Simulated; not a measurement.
# Co2Ge2Hf2, PBE: a self-consistent calculation at fixed positions

Program: an electronic-structure code (development build), plane waves with its own PAW datasets. The cell is a known structure type with other elements put in, then strained and with its atoms displaced. It was generated, and needn't be a real material.

## Input

Lengths are in Å, energies in eV and positions fractional. Keys for the starting density, mixing and convergence are left out.

```yaml
crystal:
  lattice:
    - [3.984551, -0.029028, 0.036882]
    - [-0.029028, 3.949161, 0.001474]
    - [0.060945, 0.002436, 6.522783]
  atoms:
    - { symbol: Co, position: [0.985423, 0.025336, 0.020289] }
    - { symbol: Co, position: [0.498337, 0.489912, 0.004662] }
    - { symbol: Ge, position: [0.00507, 0.483387, 0.843566] }
    - { symbol: Ge, position: [0.455857, 0.958988, 0.162795] }
    - { symbol: Hf, position: [0.033444, 0.486334, 0.283379] }
    - { symbol: Hf, position: [0.512286, 0.024631, 0.670383] }
kpoints:
  mp_grid: { grid: [5, 5, 3], shift: [0.5, 0.5, 0.5] }
magnetization:
  spin_polarized: false
scf:
  occupations: { method: fermi_dirac }
  lower_state_search: "off"
hamiltonian:
  pseudopotentials: { kind: paw }
  xc: pbe
basis:
  ecutwfc: 420
```

## Result

- Free energy: -50285.4774 eV per cell, -8380.9129 eV per atom (its zero depends on the PAW datasets)
- Energy extrapolated to zero smearing: -50285.3670 eV per cell
- Valence electrons: 114
- k-points at the start of the run: 38
- Spin: not polarised

Electrons near each atom are the smooth valence density's integral over a sphere (radii in Å: Co 1.39, Ge 1.40, Hf 1.40). The spheres may overlap, only waves up to 11 Å⁻¹ are summed, and the values aren't ionic charges.

| Atom | Electrons |
|---|---|
| Co 1 | 17.58 |
| Co 2 | 17.51 |
| Ge 3 | 13.57 |
| Ge 4 | 13.83 |
| Hf 5 | 24.03 |
| Hf 6 | 23.70 |

Long-wave Fourier components of the smooth valence density, as the integral over the cell of the density times exp(-iG·r), in electrons:

| h k l | d, Å | Re | Im |
|---|---|---|---|
| 0 0 1 | 6.522 | 29.2 | -5.16 |
| 1 0 0 | 3.984 | 0.03 | -4.95 |
| 0 1 0 | 3.949 | -0.69 | -6.35 |
| 1 0 1 | 3.428 | -1.61 | -19.0 |
| 0 1 1 | 3.379 | -1.87 | 15.4 |
| 0 1 -1 | 3.377 | -9.52 | -16.4 |
| 1 0 -1 | 3.372 | 12.6 | 17.9 |
| 0 0 2 | 3.261 | -9.31 | -11.8 |
| 1 -1 0 | 2.825 | -26.8 | 7.09 |
| 1 1 0 | 2.784 | -25.1 | 0.44 |
| 1 -1 1 | 2.604 | 28.7 | 1.99 |
| 1 -1 -1 | 2.581 | 19.0 | 3.05 |
| 1 1 1 | 2.573 | 19.9 | -5.57 |
| 1 1 -1 | 2.548 | 29.0 | -3.84 |

This state isn't known to be the ground state. Spin polarisation was switched off, and a magnetic state may lie much lower.
